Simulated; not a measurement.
# Au7Sn2Rb4, PBE: a self-consistent calculation at fixed positions

Program: an electronic-structure code (development build), plane waves with its own PAW datasets. The cell is a known structure type with other elements put in, then strained and with its atoms displaced. It was generated, and needn't be a real material.

## Input

Lengths are in Å, energies in eV and positions fractional. Keys for the starting density, mixing and convergence are left out.

```yaml
crystal:
  lattice:
    - [6.81478, -0.073626, -0.014303]
    - [-3.471151, 5.885553, 0.117198]
    - [-3.449008, 2.167311, 9.920102]
  atoms:
    - { symbol: Au, position: [0.785158, 0.204478, 0.776166] }
    - { symbol: Au, position: [0.787986, 0.798069, 0.771013] }
    - { symbol: Au, position: [0.195133, 0.209757, 0.764118] }
    - { symbol: Au, position: [0.203658, 0.780956, 0.218641] }
    - { symbol: Au, position: [0.796839, 0.786797, 0.223976] }
    - { symbol: Au, position: [0.217707, 0.201355, 0.235576] }
    - { symbol: Au, position: [0.983585, 0.995253, 0.994752] }
    - { symbol: Sn, position: [0.460056, 0.557132, 0.34611] }
    - { symbol: Sn, position: [0.549083, 0.435108, 0.648563] }
    - { symbol: Rb, position: [0.188821, 0.821891, 0.555523] }
    - { symbol: Rb, position: [0.821167, 0.184195, 0.442272] }
    - { symbol: Rb, position: [0.300833, 0.661871, 0.948786] }
    - { symbol: Rb, position: [0.692735, 0.32702, 0.053067] }
kpoints:
  mp_grid: { grid: [3, 3, 2], shift: [0.5, 0.5, 0.5] }
magnetization:
  spin_polarized: false
scf:
  occupations: { method: fermi_dirac }
  lower_state_search: "off"
hamiltonian:
  pseudopotentials: { kind: paw }
  xc: pbe
basis:
  ecutwfc: 420
```

## Result

- Free energy: -117167.3807 eV per cell, -9012.8754 eV per atom (its zero depends on the PAW datasets)
- Energy extrapolated to zero smearing: -117167.3211 eV per cell
- Valence electrons: 197
- k-points at the start of the run: 9
- Spin: not polarised

Electrons near each atom are the smooth valence density's integral over a sphere (radii in Å: Au 1.40, Sn 1.40, Rb 1.40). The spheres may overlap, only waves up to 11 Å⁻¹ are summed, and the values aren't ionic charges.

| Atom | Electrons |
|---|---|
| Au 1 | 17.92 |
| Au 2 | 17.86 |
| Au 3 | 17.89 |
| Au 4 | 17.85 |
| Au 5 | 17.92 |
| Au 6 | 17.85 |
| Au 7 | 17.89 |
| Sn 8 | 12.45 |
| Sn 9 | 12.41 |
| Rb 10 | 7.45 |
| Rb 11 | 7.45 |
| Rb 12 | 7.46 |
| Rb 13 | 7.45 |

Long-wave Fourier components of the smooth valence density, as its integral over the cell times exp(-iG·r), in electrons:

| h k l | d, Å | Re | Im |
|---|---|---|---|
| 0 0 1 | 9.871 | 18.1 | 0.34 |
| 1 -1 -1 | 5.851 | 17.0 | 1.78 |
| 1 0 0 | 5.739 | 20.7 | 2.51 |
| 0 1 0 | 5.694 | 19.1 | 0.08 |
| 0 1 1 | 5.507 | 51.2 | 5.81 |
| 1 -1 0 | 5.474 | 53.1 | 0.59 |
| 1 0 -1 | 5.398 | 52.0 | 1.52 |
| 0 0 2 | 4.936 | -62.4 | -1.17 |
| 1 -1 -2 | 4.685 | -6.41 | -0.69 |
| 1 0 1 | 4.616 | -5.24 | 3.59 |
| 0 1 -1 | 4.507 | -9.31 | 0.54 |
| 0 1 2 | 4.239 | 2.50 | 1.93 |
| 1 -1 1 | 4.150 | -0.48 | 1.61 |
| 1 0 -2 | 4.124 | 3.69 | 0.51 |

This state isn't known to be the ground state.
